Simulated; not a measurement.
# SeRb2Cl6, HSE06: a self-consistent calculation at fixed positions

Program: an electronic-structure code (development build), plane waves with its own PAW datasets. The cell is a known structure type with other elements put in, at an estimated volume. It was generated, and needn't be a real material.

## Input

Lengths are in Å, energies in eV and positions fractional. Keys for the starting density, mixing and convergence are left out.

```yaml
crystal:
  lattice:
    - [0.0, 5.206184, 5.206184]
    - [5.206184, 0.0, 5.206184]
    - [5.206184, 5.206184, 0.0]
  atoms:
    - { symbol: Se, position: [0.0, 0.0, 0.0] }
    - { symbol: Rb, position: [0.25, 0.25, 0.25] }
    - { symbol: Rb, position: [0.75, 0.75, 0.75] }
    - { symbol: Cl, position: [0.765, 0.235, 0.235] }
    - { symbol: Cl, position: [0.235, 0.765, 0.235] }
    - { symbol: Cl, position: [0.235, 0.765, 0.765] }
    - { symbol: Cl, position: [0.765, 0.235, 0.765] }
    - { symbol: Cl, position: [0.235, 0.235, 0.765] }
    - { symbol: Cl, position: [0.765, 0.765, 0.235] }
kpoints:
  mp_grid: { grid: [2, 2, 2], shift: [0, 0, 0] }
magnetization:
  spin_polarized: false
scf:
  occupations: { method: cold, width: 0.1726 }
hamiltonian:
  pseudopotentials: { kind: paw }
  xc: hse06
basis:
  ecutwfc: 420
```

## Result

The hybrid ran on the mesh above. Its free energy and density were then corrected to a 3×3×3 mesh, by adding the change that a PBE run showed between the two meshes.

- Free energy: -18500.8914 eV per cell, -2055.6546 eV per atom (its zero depends on the PAW datasets)
- Valence electrons: 76
- k-points at the start of the run: 3
- Spin: not polarised

Electrons near each atom are the smooth valence density's integral over a sphere (radii in Å: Se 1.40, Rb 1.40, Cl 1.28). The spheres may overlap, only waves up to 11 Å⁻¹ are summed, and the values aren't ionic charges.

| Atom | Electrons |
|---|---|
| Se 1 | 14.67 |
| Rb 2 | 7.41 |
| Rb 3 | 7.41 |
| Cl 4 | 6.17 |
| Cl 5 | 6.17 |
| Cl 6 | 6.17 |
| Cl 7 | 6.17 |
| Cl 8 | 6.17 |
| Cl 9 | 6.17 |

Long-wave Fourier components of the smooth valence density, as its integral over the cell times exp(-iG·r), in electrons:

| h k l | d, Å | Re | Im |
|---|---|---|---|
| 0 1 0 | 6.012 | 17.4 | 0.00 |
| 1 0 0 | 6.012 | 17.4 | 0.00 |
| 1 1 1 | 6.012 | 17.4 | 0.00 |
| 0 0 1 | 6.012 | 17.4 | 0.00 |
| 0 1 1 | 5.206 | 11.7 | 0.00 |
| 1 0 1 | 5.206 | 11.7 | 0.00 |
| 1 1 0 | 5.206 | 11.7 | 0.00 |
| 1 1 2 | 3.681 | 13.5 | 0.00 |
| 1 -1 0 | 3.681 | 13.5 | 0.00 |
| 0 1 -1 | 3.681 | 13.5 | 0.00 |
| 1 0 -1 | 3.681 | 13.5 | 0.00 |
| 1 2 1 | 3.681 | 13.5 | 0.00 |
| 2 1 1 | 3.681 | 13.5 | 0.00 |
| 0 2 1 | 3.139 | 10.2 | 0.00 |

This state isn't known to be the ground state.
